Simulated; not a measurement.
# Nb6N6, PBE: a self-consistent calculation at fixed positions

Program: an electronic-structure code (development build), plane waves with its own PAW datasets. The cell is a slab in vacuum. It was generated, and needn't be a real material.

## Input

Lengths are in Å, energies in eV and positions fractional. Keys for the starting density, mixing and convergence are left out.

```yaml
crystal:
  lattice:
    - [3.057676, 0.0, 0.0]
    - [1.481871, -2.725158, 0.0]
    - [0.0, 0.0, 25.030274]
  atoms:
    - { symbol: Nb, position: [0.588269, 0.568092, 0.028355] }
    - { symbol: Nb, position: [0.898287, 0.910378, 0.131184] }
    - { symbol: Nb, position: [0.206142, 0.234059, 0.2339] }
    - { symbol: Nb, position: [0.551947, 0.551379, 0.332608] }
    - { symbol: Nb, position: [0.890313, 0.860797, 0.433495] }
    - { symbol: Nb, position: [0.241804, 0.151578, 0.534716] }
    - { symbol: "N", position: [0.235388, 0.263044, 0.078781] }
    - { symbol: "N", position: [0.539509, 0.568297, 0.179488] }
    - { symbol: "N", position: [0.877132, 0.873149, 0.280331] }
    - { symbol: "N", position: [0.241778, 0.152457, 0.38305] }
    - { symbol: "N", position: [0.536169, 0.54985, 0.4834] }
    - { symbol: "N", position: [0.920737, 0.822288, 0.588785] }
kpoints:
  mp_grid: { grid: [7, 7, 1], shift: [0.5, 0.0, 0.0] }
magnetization:
  spin_polarized: false
scf:
  occupations: { method: fermi_dirac }
  lower_state_search: "off"
hamiltonian:
  pseudopotentials: { kind: paw }
  xc: pbe
basis:
  ecutwfc: 420
```

## Result

- Free energy: -29625.2392 eV per cell, -2468.7699 eV per atom (its zero depends on the PAW datasets)
- Energy extrapolated to zero smearing: -29625.1398 eV per cell
- Valence electrons: 108
- k-points at the start of the run: 25
- Spin: not polarised

Electrons near each atom are the smooth valence density's integral over a sphere (radii in Å: Nb 1.40, N 1.02). The spheres may overlap, only waves up to 11 Å⁻¹ are summed, and the values aren't ionic charges.

| Atom | Electrons |
|---|---|
| Nb 1 | 11.38 |
| Nb 2 | 11.78 |
| Nb 3 | 11.83 |
| Nb 4 | 11.81 |
| Nb 5 | 11.85 |
| Nb 6 | 11.55 |
| N 7 | 5.04 |
| N 8 | 5.08 |
| N 9 | 5.14 |
| N 10 | 5.12 |
| N 11 | 5.11 |
| N 12 | 4.58 |

Long-wave Fourier components of the smooth valence density, as its integral over the cell times exp(-iG·r), in electrons:

| h k l | d, Å | Re | Im |
|---|---|---|---|
| 0 0 1 | 25.030 | -15.3 | -51.0 |
| 0 0 2 | 12.515 | 14.2 | -9.17 |
| 0 0 3 | 8.343 | -6.59 | -6.07 |
| 0 0 4 | 6.258 | 5.54 | -11.9 |
| 0 0 5 | 5.006 | 1.34 | -0.72 |
| 0 0 6 | 4.172 | -0.89 | -6.93 |
| 0 0 7 | 3.576 | 6.22 | -1.94 |
| 0 0 8 | 3.129 | 0.01 | -4.31 |
| 0 0 9 | 2.781 | 8.68 | -7.16 |
| 0 1 0 | 2.725 | 1.27 | 2.97 |
| 0 1 1 | 2.709 | -6.90 | 0.65 |
| 0 1 -1 | 2.709 | -7.46 | -1.61 |
| 1 0 0 | 2.686 | 0.05 | -0.39 |
| 1 0 1 | 2.671 | -3.41 | 4.62 |

This state isn't known to be the ground state.
